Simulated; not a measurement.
# Fe4Ge4Er2, a composed functional: a self-consistent calculation at fixed positions

Program: an electronic-structure code (development build), plane waves with its own PAW datasets. The cell is strained, with displaced atoms. It was generated, and needn't be a real material.

## Input

Lengths are in Å, energies in eV and positions fractional. Keys for the starting density, mixing and convergence are left out.

```yaml
crystal:
  lattice:
    - [-0.067069, 7.481691, 0.029634]
    - [4.006478, -0.033534, -0.022727]
    - [2.016577, 1.834028, -5.270794]
  atoms:
    - { symbol: Fe, position: [0.379682, 0.25085, 0.490317] }
    - { symbol: Fe, position: [0.87918, 0.242185, 0.494199] }
    - { symbol: Fe, position: [0.128917, 0.764733, 0.484479] }
    - { symbol: Fe, position: [0.645937, 0.781155, 0.473425] }
    - { symbol: Ge, position: [0.185689, 0.379318, 0.247638] }
    - { symbol: Ge, position: [0.680798, 0.365669, 0.239975] }
    - { symbol: Ge, position: [0.314014, 0.649241, 0.725766] }
    - { symbol: Ge, position: [0.83773, 0.642686, 0.733606] }
    - { symbol: Er, position: [0.013264, 0.997619, 0.996099] }
    - { symbol: Er, position: [0.495462, 0.036956, 0.977408] }
kpoints:
  mp_grid: { grid: [3, 5, 4], shift: [0.0, 0.0, 0.5] }
magnetization:
  spin_polarized: false
scf:
  occupations: { method: gaussian, width: 0.0128 }
  lower_state_search: standard
hamiltonian:
  pseudopotentials: { kind: paw }
  xc: { exchange: r2scan, correlation: pbe }
basis:
  ecutwfc: 500
```

## Result

- Free energy: -59340.3997 eV per cell, -5934.0400 eV per atom (its zero depends on the PAW datasets)
- Energy extrapolated to zero smearing: -59340.3967 eV per cell
- Valence electrons: 164
- k-points at the start of the run: 30
- Spin: not polarised

Electrons near each atom are the smooth valence density's integral over a sphere (radii in Å: Fe 1.40, Ge 1.40, Er 1.40). The spheres may overlap, only waves up to 11 Å⁻¹ are summed, and the values aren't ionic charges.

| Atom | Electrons |
|---|---|
| Fe 1 | 16.10 |
| Fe 2 | 16.07 |
| Fe 3 | 16.24 |
| Fe 4 | 15.98 |
| Ge 5 | 13.57 |
| Ge 6 | 13.54 |
| Ge 7 | 13.52 |
| Ge 8 | 13.58 |
| Er 9 | 19.99 |
| Er 10 | 19.97 |

Long-wave Fourier components of the smooth valence density, as its integral over the cell times exp(-iG·r), in electrons:

| h k l | d, Å | Re | Im |
|---|---|---|---|
| 1 0 0 | 7.066 | 2.48 | -2.22 |
| 0 0 1 | 5.266 | -21.7 | -2.23 |
| 1 0 1 | 5.101 | 0.07 | -1.32 |
| 0 1 1 | 3.758 | -0.85 | -1.74 |
| 0 1 0 | 3.730 | 8.42 | -2.18 |
| 1 0 -1 | 3.683 | -2.34 | -2.11 |
| 2 0 0 | 3.533 | 3.02 | 0.00 |
| 2 0 1 | 3.516 | 0.33 | 0.19 |
| 1 -1 0 | 3.500 | -1.39 | -5.94 |
| 1 1 1 | 3.462 | 0.93 | -2.39 |
| 1 -1 -1 | 3.191 | -1.69 | -2.79 |
| 1 1 0 | 3.129 | -0.36 | 6.76 |
| 1 0 2 | 2.785 | -0.35 | -4.28 |
| 2 -1 0 | 2.758 | 19.7 | 3.44 |

This state isn't known to be the ground state.
